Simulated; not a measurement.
# Pd, r2SCAN: a self-consistent calculation at fixed positions

Program: an electronic-structure code (development build), plane waves with its own PAW datasets. The system is an isolated atom, molecule or cluster in a periodic box.

## Input

Lengths are in Å, energies in eV and positions fractional. Keys for the starting density, mixing and convergence are left out.

```yaml
crystal:
  lattice:
    - [10.668852, 0.0, 0.0]
    - [0.0, 10.772618, 0.0]
    - [0.0, 0.0, 10.218483]
  atoms:
    - { symbol: Pd, position: [0.834612, 0.209963, 0.595946] }
kpoints:
  mp_grid: { grid: [1, 1, 1], shift: [0.0, 0.0, 0.0] }
magnetization:
  spin_polarized: false
scf:
  occupations: { method: fermi_dirac }
  lower_state_search: "off"
hamiltonian:
  pseudopotentials: { kind: paw }
  xc: r2scan
basis:
  ecutwfc: 500
```

## Result

- Free energy: -6981.6544 eV per cell, -6981.6544 eV per atom (its zero depends on the PAW datasets)
- Energy extrapolated to zero smearing: -6981.6433 eV per cell
- Valence electrons: 18
- k-points at the start of the run: 1
- Spin: not polarised

Electrons near each atom are the smooth valence density's integral over a sphere (radii in Å: Pd 1.40). The spheres may overlap, only waves up to 11 Å⁻¹ are summed, and the values aren't ionic charges.

| Atom | Electrons |
|---|---|
| Pd 1 | 17.04 |

Long-wave Fourier components of the smooth valence density, as its integral over the cell times exp(-iG·r), in electrons:

| h k l | d, Å | Re | Im |
|---|---|---|---|
| 0 1 0 | 10.773 | 4.32 | -16.8 |
| 1 0 0 | 10.669 | 8.80 | 15.0 |
| 0 0 1 | 10.219 | -14.2 | 9.81 |
| 1 1 0 | 7.580 | 16.1 | -4.63 |
| 1 -1 0 | 7.580 | -11.9 | 11.8 |
| 0 1 1 | 7.414 | 5.75 | 15.7 |
| 0 1 -1 | 7.414 | -12.6 | 11.0 |
| 1 0 1 | 7.380 | -15.1 | -7.05 |
| 1 0 -1 | 7.380 | 1.19 | -16.6 |
| 1 1 1 | 6.088 | -10.2 | 12.5 |
| 1 1 -1 | 6.088 | -15.3 | -5.11 |
| 1 -1 1 | 6.088 | 2.96 | -15.9 |
| 1 -1 -1 | 6.088 | 15.9 | -2.89 |
| 0 2 0 | 5.386 | -13.7 | -7.55 |

This state isn't known to be the ground state.
